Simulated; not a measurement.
# I2Sb2Se4Mn2, r2SCAN: a self-consistent calculation at fixed positions

Program: an electronic-structure code (development build), plane waves with its own PAW datasets. The cell matches entry 2013470 of the Crystallography Open Database, at 1.048 times its volume per atom.

## Input

Lengths are in Å, energies in eV and positions fractional. Keys for the starting density, mixing and convergence are left out.

```yaml
crystal:
  lattice:
    - [0.0, 4.100109, 0.0]
    - [6.765449, -2.050055, 0.0]
    - [0.227533, 0.0, -10.263246]
  atoms:
    - { symbol: I, position: [0.36336, 0.72672, 0.9229] }
    - { symbol: I, position: [0.63664, 0.27328, 0.0771] }
    - { symbol: Sb, position: [0.29385, 0.5877, 0.31524] }
    - { symbol: Sb, position: [0.70615, 0.4123, 0.68476] }
    - { symbol: Se, position: [0.07442, 0.14884, 0.74199] }
    - { symbol: Se, position: [0.92558, 0.85116, 0.25801] }
    - { symbol: Se, position: [0.3611, 0.7222, 0.55477] }
    - { symbol: Se, position: [0.6389, 0.2778, 0.44523] }
    - { symbol: Mn, position: [0.0, 0.0, 0.5] }
    - { symbol: Mn, position: [0.0, 0.0, 0.0] }
kpoints:
  mp_grid: { grid: [5, 3, 2], shift: [0.5, 0.5, 0.5] }
magnetization:
  spin_polarized: false
scf:
  occupations: { method: fermi_dirac }
  lower_state_search: "off"
hamiltonian:
  pseudopotentials: { kind: paw }
  xc: r2scan
basis:
  ecutwfc: 500
```

## Result

- Free energy: -57773.5181 eV per cell, -5777.3518 eV per atom (its zero depends on the PAW datasets)
- Energy extrapolated to zero smearing: -57773.2851 eV per cell
- Valence electrons: 158
- k-points at the start of the run: 15
- Spin: not polarised

Electrons near each atom are the smooth valence density's integral over a sphere (radii in Å: I 1.40, Sb 1.40, Se 1.40, Mn 1.40). The spheres may overlap, only waves up to 11 Å⁻¹ are summed, and the values aren't ionic charges.

| Atom | Electrons |
|---|---|
| I 1 | 15.08 |
| I 2 | 15.08 |
| Sb 3 | 12.87 |
| Sb 4 | 12.87 |
| Se 5 | 14.95 |
| Se 6 | 14.95 |
| Se 7 | 14.96 |
| Se 8 | 14.96 |
| Mn 9 | 13.91 |
| Mn 10 | 13.92 |

Long-wave Fourier components of the smooth valence density, as its integral over the cell times exp(-iG·r), in electrons:

| h k l | d, Å | Re | Im |
|---|---|---|---|
| 0 0 1 | 10.263 | -13.2 | 0.00 |
| 0 1 0 | 6.764 | 13.1 | 0.00 |
| 0 1 1 | 5.706 | 20.4 | 0.00 |
| 0 1 -1 | 5.591 | -3.44 | 0.00 |
| 0 0 2 | 5.132 | 19.2 | 0.00 |
| 0 1 2 | 4.133 | 1.17 | 0.00 |
| 0 1 -2 | 4.045 | 30.6 | 0.00 |
| 1 -1 0 | 3.924 | 8.17 | 0.00 |
| 1 0 0 | 3.924 | 8.17 | 0.00 |
| 1 0 1 | 3.673 | 9.81 | 0.00 |
| 1 -1 -1 | 3.673 | 9.81 | 0.00 |
| 1 0 -1 | 3.657 | -5.46 | 0.00 |
| 1 -1 1 | 3.657 | -5.46 | 0.00 |
| 0 0 3 | 3.421 | 12.3 | 0.00 |

This state isn't known to be the ground state.
